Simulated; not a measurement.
# Tl3Cd3Rh3, PBE: a self-consistent calculation at fixed positions

Program: an electronic-structure code (development build), plane waves with its own PAW datasets. The cell is a known structure type with other elements put in, then strained and with its atoms displaced. It was generated, and needn't be a real material.

## Input

Lengths are in Å, energies in eV and positions fractional. Keys for the starting density, mixing and convergence are left out.

```yaml
crystal:
  lattice:
    - [3.822696, 6.598963, 0.006159]
    - [-3.813901, 6.593886, -0.009339]
    - [0.007542, -0.000894, 3.706395]
  atoms:
    - { symbol: Tl, position: [0.393084, 0.614578, 0.980348] }
    - { symbol: Tl, position: [0.615977, 5.6e-05, 0.972811] }
    - { symbol: Tl, position: [0.003203, 0.38119, 0.911975] }
    - { symbol: Cd, position: [0.761499, 0.246936, 0.467764] }
    - { symbol: Cd, position: [0.275011, 0.967281, 0.453285] }
    - { symbol: Cd, position: [0.991946, 0.726672, 0.511278] }
    - { symbol: Rh, position: [0.298031, 0.321185, 0.527548] }
    - { symbol: Rh, position: [0.664538, 0.706188, 0.488524] }
    - { symbol: Rh, position: [0.012427, 0.041029, 0.959903] }
kpoints:
  mp_grid: { grid: [3, 3, 5], shift: [0.5, 0.5, 0.5] }
magnetization:
  spin_polarized: false
scf:
  occupations: { method: fermi_dirac, width: 0.013 }
  lower_state_search: "off"
hamiltonian:
  pseudopotentials: { kind: paw }
  xc: pbe
basis:
  ecutwfc: 420
```

## Result

- Free energy: -78301.9832 eV per cell, -8700.2204 eV per atom (its zero depends on the PAW datasets)
- Energy extrapolated to zero smearing: -78301.9811 eV per cell
- Valence electrons: 150
- k-points at the start of the run: 23
- Spin: not polarised

Electrons near each atom are the smooth valence density's integral over a sphere (radii in Å: Tl 1.40, Cd 1.40, Rh 1.40). The spheres may overlap, only waves up to 11 Å⁻¹ are summed, and the values aren't ionic charges.

| Atom | Electrons |
|---|---|
| Tl 1 | 11.25 |
| Tl 2 | 11.31 |
| Tl 3 | 11.47 |
| Cd 4 | 18.83 |
| Cd 5 | 18.97 |
| Cd 6 | 18.79 |
| Rh 7 | 16.11 |
| Rh 8 | 16.17 |
| Rh 9 | 16.43 |

Long-wave Fourier components of the smooth valence density, as its integral over the cell times exp(-iG·r), in electrons:

| h k l | d, Å | Re | Im |
|---|---|---|---|
| 1 0 0 | 6.613 | 13.6 | -1.31 |
| 0 1 0 | 6.605 | 14.1 | 0.29 |
| 1 1 0 | 6.596 | 2.62 | -7.58 |
| 1 -1 0 | 3.818 | 4.02 | -0.75 |
| 2 1 0 | 3.813 | 5.38 | 11.2 |
| 1 2 0 | 3.809 | 10.7 | -23.7 |
| 0 0 1 | 3.706 | -33.5 | 4.90 |
| 2 0 0 | 3.307 | -6.98 | 2.05 |
| 0 2 0 | 3.303 | -12.7 | -1.70 |
| 2 2 0 | 3.298 | 5.46 | -16.4 |
| 1 0 1 | 3.238 | 3.66 | 5.46 |
| 0 1 -1 | 3.237 | 1.94 | -1.62 |
| 1 1 -1 | 3.232 | 16.4 | 2.08 |
| 1 1 1 | 3.231 | 7.58 | -6.70 |

This state isn't known to be the ground state.
